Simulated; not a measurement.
# SnF2N2H4, PBEsol: a self-consistent calculation at fixed positions

Program: an electronic-structure code (development build), plane waves with its own PAW datasets. The cell is strained, with displaced atoms. It was generated, and needn't be a real material.

## Input

Lengths are in Å, energies in eV and positions fractional. Keys for the starting density, mixing and convergence are left out.

```yaml
crystal:
  lattice:
    - [-0.014268, 3.185589, -0.008441]
    - [5.251423, -1.616276, -0.010934]
    - [1.352804, 0.006613, -4.889179]
  atoms:
    - { symbol: Sn, position: [0.000887, 0.997709, 0.00412] }
    - { symbol: F, position: [0.876144, 0.763909, 0.744144] }
    - { symbol: F, position: [0.134341, 0.237998, 0.241618] }
    - { symbol: "N", position: [0.622161, 0.21663, 0.767158] }
    - { symbol: "N", position: [0.377937, 0.773298, 0.22985] }
    - { symbol: H, position: [0.601338, 0.216357, 0.559892] }
    - { symbol: H, position: [0.400807, 0.780561, 0.446368] }
    - { symbol: H, position: [0.711457, 0.412423, 0.775808] }
    - { symbol: H, position: [0.301439, 0.597554, 0.229517] }
kpoints:
  mp_grid: { grid: [6, 4, 4], shift: [0.5, 0.5, 0.5] }
magnetization:
  spin_polarized: false
scf:
  occupations: { method: gaussian, width: 0.0424 }
  lower_state_search: "off"
hamiltonian:
  pseudopotentials: { kind: paw }
  xc: pbesol
basis:
  ecutwfc: 420
```

## Result

- Free energy: -8373.3391 eV per cell, -930.3710 eV per atom (its zero depends on the PAW datasets)
- Energy extrapolated to zero smearing: -8373.3391 eV per cell
- Valence electrons: 42
- k-points at the start of the run: 48
- Spin: not polarised

Electrons near each atom are the smooth valence density's integral over a sphere (radii in Å: Sn 1.40, F 0.96, N 1.02, H 0.66). The spheres may overlap, only waves up to 11 Å⁻¹ are summed, and the values aren't ionic charges.

| Atom | Electrons |
|---|---|
| Sn 1 | 12.82 |
| F 2 | 6.71 |
| F 3 | 6.73 |
| N 4 | 5.31 |
| N 5 | 5.38 |
| H 6 | 0.87 |
| H 7 | 0.78 |
| H 8 | 0.91 |
| H 9 | 1.15 |

Long-wave Fourier components of the smooth valence density, as its integral over the cell times exp(-iG·r), in electrons:

| h k l | d, Å | Re | Im |
|---|---|---|---|
| 0 1 0 | 5.050 | 12.7 | 0.25 |
| 0 0 1 | 4.885 | 10.8 | -0.23 |
| 0 1 1 | 4.108 | 6.78 | -0.27 |
| 0 1 -1 | 3.116 | 11.2 | -0.40 |
| 1 -1 0 | 3.047 | 9.97 | -0.18 |
| 1 0 0 | 3.029 | 9.53 | -0.29 |
| 1 0 1 | 2.679 | -5.44 | -0.32 |
| 1 -1 -1 | 2.679 | -3.86 | 0.67 |
| 0 2 1 | 2.540 | 6.90 | 0.16 |
| 0 2 0 | 2.525 | -8.88 | -0.08 |
| 1 -1 1 | 2.501 | 17.5 | -0.30 |
| 1 0 -1 | 2.481 | 19.0 | -0.47 |
| 0 1 2 | 2.476 | 6.64 | -0.38 |
| 0 0 2 | 2.443 | -8.68 | -1.32 |

This state isn't known to be the ground state.
